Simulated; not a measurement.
# Au2B4Re4, a composed functional: a self-consistent calculation at fixed positions

Program: an electronic-structure code (development build), plane waves with its own PAW datasets. The cell is a known structure type with other elements put in, at an estimated volume. It was generated, and needn't be a real material.

## Input

Lengths are in Å, energies in eV and positions fractional. Keys for the starting density, mixing and convergence are left out.

```yaml
crystal:
  lattice:
    - [5.77311, 0.0, 0.0]
    - [0.0, 5.77311, 0.0]
    - [0.0, 0.0, 3.15296]
  atoms:
    - { symbol: Au, position: [0.0, 0.0, 0.0] }
    - { symbol: Au, position: [0.5, 0.5, 0.0] }
    - { symbol: B, position: [0.39, 0.89, 0.0] }
    - { symbol: B, position: [0.11, 0.39, 0.0] }
    - { symbol: B, position: [0.61, 0.11, 0.0] }
    - { symbol: B, position: [0.89, 0.61, 0.0] }
    - { symbol: Re, position: [0.18, 0.68, 0.5] }
    - { symbol: Re, position: [0.32, 0.18, 0.5] }
    - { symbol: Re, position: [0.82, 0.32, 0.5] }
    - { symbol: Re, position: [0.68, 0.82, 0.5] }
kpoints:
  mp_grid: { grid: [2, 2, 5], shift: [0, 0, 0] }
magnetization:
  spin_polarized: false
scf:
  occupations: { method: fermi_dirac }
hamiltonian:
  pseudopotentials: { kind: paw }
  xc:
    exchange: pbe
    correlation: pbe
    exx: { coeff: 0.178, omega: 0.308 }
basis:
  ecutwfc: 420
```

## Result

The hybrid ran on the mesh above. Its free energy and density were then corrected to a 3×3×6 mesh, by adding the change that a PBE run showed between the two meshes.

- Free energy: -70396.5850 eV per cell, -7039.6585 eV per atom (its zero depends on the PAW datasets)
- Valence electrons: 110
- k-points at the start of the run: 9
- Spin: not polarised

Electrons near each atom are the smooth valence density's integral over a sphere (radii in Å: Au 1.40, B 1.15, Re 1.40). The spheres may overlap, only waves up to 11 Å⁻¹ are summed, and the values aren't ionic charges.

| Atom | Electrons |
|---|---|
| Au 1 | 18.72 |
| Au 2 | 18.72 |
| B 3 | 3.31 |
| B 4 | 3.31 |
| B 5 | 3.31 |
| B 6 | 3.31 |
| Re 7 | 14.12 |
| Re 8 | 14.12 |
| Re 9 | 14.12 |
| Re 10 | 14.12 |

Long-wave Fourier components of the smooth valence density, as its integral over the cell times exp(-iG·r), in electrons:

| h k l | d, Å | Re | Im |
|---|---|---|---|
| 1 1 0 | 4.082 | 16.5 | 0.00 |
| 1 -1 0 | 4.082 | 16.5 | 0.00 |
| 0 0 1 | 3.153 | -4.59 | 0.00 |
| 0 2 0 | 2.887 | 3.47 | 0.00 |
| 2 0 0 | 2.887 | 3.47 | 0.00 |
| 1 2 0 | 2.582 | -16.5 | 0.00 |
| 1 -2 0 | 2.582 | 16.5 | 0.00 |
| 2 1 0 | 2.582 | 16.5 | 0.00 |
| 2 -1 0 | 2.582 | -16.5 | 0.00 |
| 1 1 1 | 2.495 | 21.7 | 0.00 |
| 1 1 -1 | 2.495 | 21.7 | 0.00 |
| 1 -1 1 | 2.495 | 21.7 | 0.00 |
| 1 -1 -1 | 2.495 | 21.7 | 0.00 |
| 0 2 1 | 2.129 | 29.0 | 0.00 |

This state isn't known to be the ground state.
